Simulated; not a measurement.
# LaBAl2Ru2, PBE: a self-consistent calculation at fixed positions

Program: an electronic-structure code (development build), plane waves with its own PAW datasets. The cell is disordered. It was generated, and needn't be a real material.

## Input

Lengths are in Å, energies in eV and positions fractional. Keys for the starting density, mixing and convergence are left out.

```yaml
crystal:
  lattice:
    - [4.837361, -0.534684, 1.085586]
    - [0.058236, 4.843591, -0.017429]
    - [-0.105036, 0.134951, 4.81653]
  atoms:
    - { symbol: La, position: [0.507174, 0.580155, 0.987455] }
    - { symbol: B, position: [0.88028, 0.7044, 0.292235] }
    - { symbol: Al, position: [0.719026, 0.100675, 0.218075] }
    - { symbol: Al, position: [0.200476, 0.046979, 0.170798] }
    - { symbol: Ru, position: [0.925202, 0.245888, 0.643136] }
    - { symbol: Ru, position: [0.124764, 0.771249, 0.642604] }
kpoints:
  mp_grid: { grid: [4, 4, 4], shift: [0.5, 0.0, 0.0] }
magnetization:
  spin_polarized: false
scf:
  occupations: { method: fermi_dirac }
  lower_state_search: "off"
hamiltonian:
  pseudopotentials: { kind: paw }
  xc: pbe
basis:
  ecutwfc: 420
```

## Result

- Free energy: -19235.4214 eV per cell, -3205.9036 eV per atom (its zero depends on the PAW datasets)
- Energy extrapolated to zero smearing: -19235.3285 eV per cell
- Valence electrons: 52
- k-points at the start of the run: 32
- Spin: not polarised

Electrons near each atom are the smooth valence density's integral over a sphere (radii in Å: La 1.40, B 1.15, Al 1.40, Ru 1.40). The spheres may overlap, only waves up to 11 Å⁻¹ are summed, and the values aren't ionic charges.

| Atom | Electrons |
|---|---|
| La 1 | 8.39 |
| B 2 | 2.59 |
| Al 3 | 2.37 |
| Al 4 | 2.47 |
| Ru 5 | 15.02 |
| Ru 6 | 15.08 |

Long-wave Fourier components of the smooth valence density, as its integral over the cell times exp(-iG·r), in electrons:

| h k l | d, Å | Re | Im |
|---|---|---|---|
| 1 0 0 | 4.866 | 15.5 | -1.36 |
| 0 1 0 | 4.817 | -1.95 | 4.04 |
| 0 0 1 | 4.724 | -8.62 | 15.7 |
| 1 0 1 | 3.782 | -13.7 | 14.1 |
| 1 -1 0 | 3.615 | -6.18 | 1.80 |
| 0 1 1 | 3.449 | -3.96 | 1.89 |
| 0 1 -1 | 3.301 | -5.39 | 1.55 |
| 1 1 0 | 3.260 | 16.0 | -4.45 |
| 1 0 -1 | 3.099 | -17.3 | -9.57 |
| 1 -1 1 | 3.042 | 7.67 | -6.80 |
| 1 1 1 | 2.912 | -1.18 | 9.70 |
| 1 -1 -1 | 2.725 | 10.3 | 8.40 |
| 1 1 -1 | 2.501 | -5.95 | -8.98 |
| 2 0 0 | 2.433 | 7.07 | -0.95 |

This state isn't known to be the ground state.
